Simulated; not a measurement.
# S4In2Zn, PBE: a self-consistent calculation at fixed positions

Program: an electronic-structure code (development build), plane waves with its own PAW datasets. The cell is a known structure type with other elements put in, at an estimated volume. It was generated, and needn't be a real material.

## Input

Lengths are in Å, energies in eV and positions fractional. Keys for the starting density, mixing and convergence are left out.

```yaml
crystal:
  lattice:
    - [0.0, 5.488761, 0.0]
    - [5.488761, 0.0, 0.0]
    - [2.74438, 2.74438, -5.4878]
  atoms:
    - { symbol: S, position: [0.35, 0.39, 0.74] }
    - { symbol: S, position: [0.61, 0.09, 0.26] }
    - { symbol: S, position: [0.91, 0.87, 0.74] }
    - { symbol: S, position: [0.13, 0.65, 0.26] }
    - { symbol: In, position: [0.75, 0.25, 0.5] }
    - { symbol: Zn, position: [0.0, 0.0, 0.0] }
    - { symbol: In, position: [0.5, 0.5, 0.0] }
kpoints:
  mp_grid: { grid: [4, 4, 4], shift: [0.0, 0.0, 0.0] }
magnetization:
  spin_polarized: false
scf:
  occupations: { method: gaussian, width: 0.2568 }
  lower_state_search: "off"
hamiltonian:
  pseudopotentials: { kind: paw }
  xc: pbe
basis:
  ecutwfc: 420
```

## Result

- Free energy: -18127.3684 eV per cell, -2589.6241 eV per atom (its zero depends on the PAW datasets)
- Energy extrapolated to zero smearing: -18127.3684 eV per cell
- Valence electrons: 62
- k-points at the start of the run: 14
- Spin: not polarised

Electrons near each atom are the smooth valence density's integral over a sphere (radii in Å: S 1.32, In 1.40, Zn 1.40). The spheres may overlap, only waves up to 11 Å⁻¹ are summed, and the values aren't ionic charges.

| Atom | Electrons |
|---|---|
| S 1 | 5.36 |
| S 2 | 5.36 |
| S 3 | 5.36 |
| S 4 | 5.36 |
| In 5 | 11.55 |
| Zn 6 | 11.43 |
| In 7 | 11.55 |

Long-wave Fourier components of the smooth valence density, as the integral over the cell of the density times exp(-iG·r), in electrons:

| h k l | d, Å | Re | Im |
|---|---|---|---|
| 0 0 1 | 5.488 | 9.30 | 0.00 |
| 0 1 1 | 4.909 | 0.81 | 8.50 |
| 1 0 1 | 4.909 | 0.81 | -8.50 |
| 0 1 0 | 4.909 | 0.81 | -8.50 |
| 1 0 0 | 4.909 | 0.81 | 8.50 |
| 1 1 1 | 3.881 | 9.17 | 0.00 |
| 1 -1 0 | 3.881 | 9.17 | 0.00 |
| 1 1 0 | 3.169 | 24.4 | 11.4 |
| 1 1 2 | 3.169 | 24.4 | -11.4 |
| 1 -1 1 | 3.169 | 24.4 | 11.4 |
| 1 -1 -1 | 3.169 | 24.4 | -11.4 |
| 0 1 2 | 3.044 | 0.37 | -8.34 |
| 1 0 2 | 3.044 | 0.37 | 8.34 |
| 0 1 -1 | 3.044 | 0.37 | 8.34 |

This state isn't known to be the ground state.
